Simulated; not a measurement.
# PrTi2O6, PBE +U: a self-consistent calculation at fixed positions

Program: an electronic-structure code (development build), plane waves with its own PAW datasets. The cell is a known structure type with other elements put in, then strained and with its atoms displaced. It was generated, and needn't be a real material.

## Input

Lengths are in Å, energies in eV and positions fractional. Keys for the starting density, mixing and convergence are left out.

```yaml
crystal:
  lattice:
    - [0.036571, 3.812271, 0.021243]
    - [5.104327, -1.858539, -0.036546]
    - [-1.571466, 1.856921, -6.034959]
  atoms:
    - { symbol: Pr, position: [0.012167, 0.996569, 0.989552] }
    - { symbol: Ti, position: [0.839958, 0.261815, 0.615164] }
    - { symbol: Ti, position: [0.186948, 0.744729, 0.376231] }
    - { symbol: O, position: [0.993861, 0.651502, 0.688367] }
    - { symbol: O, position: [0.016255, 0.347807, 0.303717] }
    - { symbol: O, position: [0.664588, 0.210737, 0.902658] }
    - { symbol: O, position: [0.346068, 0.797952, 0.110605] }
    - { symbol: O, position: [0.307316, 0.142407, 0.586261] }
    - { symbol: O, position: [0.716164, 0.852859, 0.414528] }
kpoints:
  mp_grid: { grid: [5, 4, 3], shift: [0.0, 0.0, 0.5] }
magnetization:
  spin_polarized: false
scf:
  occupations: { method: gaussian, width: 0.0568 }
hamiltonian:
  pseudopotentials: { kind: paw }
  xc: pbe
  hubbard:
    projectors: all-electron-ortho-atomic
    sites:
      - { species: Pr, l: f, u: 3.92, j: 0.6 }
      - { species: Ti, l: d, u: 7.26, j: 0.86 }
total_charge: -1
basis:
  ecutwfc: 420
```

## Result

- Free energy: -15328.8000 eV per cell, -1703.2000 eV per atom (its zero depends on the PAW datasets)
- Energy extrapolated to zero smearing: -15328.8000 eV per cell
- Valence electrons: 74
- k-points at the start of the run: 31
- Spin: not polarised

Electrons near each atom are the smooth valence density's integral over a sphere (radii in Å: Pr 1.40, Ti 1.40, O 0.95). The spheres may overlap, only waves up to 11 Å⁻¹ are summed, and the values aren't ionic charges.

| Atom | Electrons |
|---|---|
| Pr 1 | 10.64 |
| Ti 2 | 11.65 |
| Ti 3 | 11.97 |
| O 4 | 5.79 |
| O 5 | 5.76 |
| O 6 | 5.77 |
| O 7 | 5.83 |
| O 8 | 5.80 |
| O 9 | 5.80 |

Eigenvalues of the Hubbard occupation matrices (for one spin):

- Pr 1 4f: 0.01 0.01 0.01 0.03 0.04 0.05 0.99
- Ti 2 3d: 0.14 0.15 0.15 0.28 0.32
- Ti 3 3d: 0.14 0.15 0.17 0.27 0.32

Long-wave Fourier components of the smooth valence density, as its integral over the cell times exp(-iG·r), in electrons:

| h k l | d, Å | Re | Im |
|---|---|---|---|
| 0 0 1 | 6.053 | -9.35 | -0.20 |
| 0 1 0 | 4.960 | 11.5 | 0.21 |
| 0 1 -1 | 4.414 | -6.55 | -0.34 |
| 1 0 0 | 3.528 | 15.9 | -1.06 |
| 1 -1 1 | 3.472 | 15.9 | -0.18 |
| 0 1 1 | 3.439 | 19.0 | -0.07 |
| 1 0 1 | 3.340 | -14.0 | 0.93 |
| 1 -1 0 | 3.328 | -16.1 | -0.03 |
| 0 0 2 | 3.027 | 6.48 | 0.27 |
| 0 1 -2 | 2.929 | 19.3 | -1.85 |
| 1 0 -1 | 2.821 | 4.77 | -0.84 |
| 1 -1 2 | 2.771 | 4.68 | 0.43 |
| 1 1 0 | 2.567 | 7.80 | -1.09 |
| 1 -1 -1 | 2.563 | -3.87 | -1.13 |

This state isn't known to be the ground state.
